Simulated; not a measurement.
# YTe, PBE: a self-consistent calculation at fixed positions

Program: an electronic-structure code (development build), plane waves with its own PAW datasets. The cell is a known structure type with other elements put in, then strained and with its atoms displaced. It was generated, and needn't be a real material.

## Input

Lengths are in Å, energies in eV and positions fractional. Keys for the starting density, mixing and convergence are left out.

```yaml
crystal:
  lattice:
    - [-0.081385, 3.245707, 3.200581]
    - [3.123666, -0.055919, 3.175115]
    - [3.098925, 3.1955, -0.031179]
  atoms:
    - { symbol: "Y", position: [0.006495, 0.024929, 0.968578] }
    - { symbol: Te, position: [0.613914, 0.496737, 0.431501] }
kpoints:
  mp_grid: { grid: [5, 5, 5], shift: [0.5, 0.0, 0.0] }
magnetization:
  spin_polarized: false
scf:
  occupations: { method: fermi_dirac }
  lower_state_search: "off"
hamiltonian:
  pseudopotentials: { kind: paw }
  xc: pbe
basis:
  ecutwfc: 420
```

## Result

- Free energy: -10830.9109 eV per cell, -5415.4555 eV per atom (its zero depends on the PAW datasets)
- Energy extrapolated to zero smearing: -10830.8900 eV per cell
- Valence electrons: 27
- k-points at the start of the run: 63
- Spin: not polarised

Electrons near each atom are the smooth valence density's integral over a sphere (radii in Å: Y 1.40, Te 1.40). The spheres may overlap, only waves up to 11 Å⁻¹ are summed, and the values aren't ionic charges.

| Atom | Electrons |
|---|---|
| Y 1 | 8.83 |
| Te 2 | 14.24 |

Long-wave Fourier components of the smooth valence density, as its integral over the cell times exp(-iG·r), in electrons:

| h k l | d, Å | Re | Im |
|---|---|---|---|
| 1 0 0 | 3.756 | -1.89 | 7.14 |
| 0 1 0 | 3.716 | -4.75 | -1.26 |
| 0 0 1 | 3.679 | -3.76 | -3.38 |
| 1 1 1 | 3.630 | -4.24 | 2.89 |
| 1 0 1 | 3.247 | 15.2 | -1.91 |
| 1 1 0 | 3.203 | 13.1 | -7.41 |
| 0 1 1 | 3.150 | 14.3 | 4.45 |
| 1 -1 0 | 2.300 | 8.94 | -4.37 |
| 0 1 -1 | 2.283 | 9.87 | -4.07 |
| 2 1 1 | 2.278 | 7.55 | -6.01 |
| 1 0 -1 | 2.266 | 6.37 | -7.23 |
| 1 2 1 | 2.226 | 10.1 | -2.19 |
| 1 1 2 | 2.224 | 10.1 | 1.81 |
| 2 0 1 | 1.971 | -0.32 | 5.23 |

This state isn't known to be the ground state.
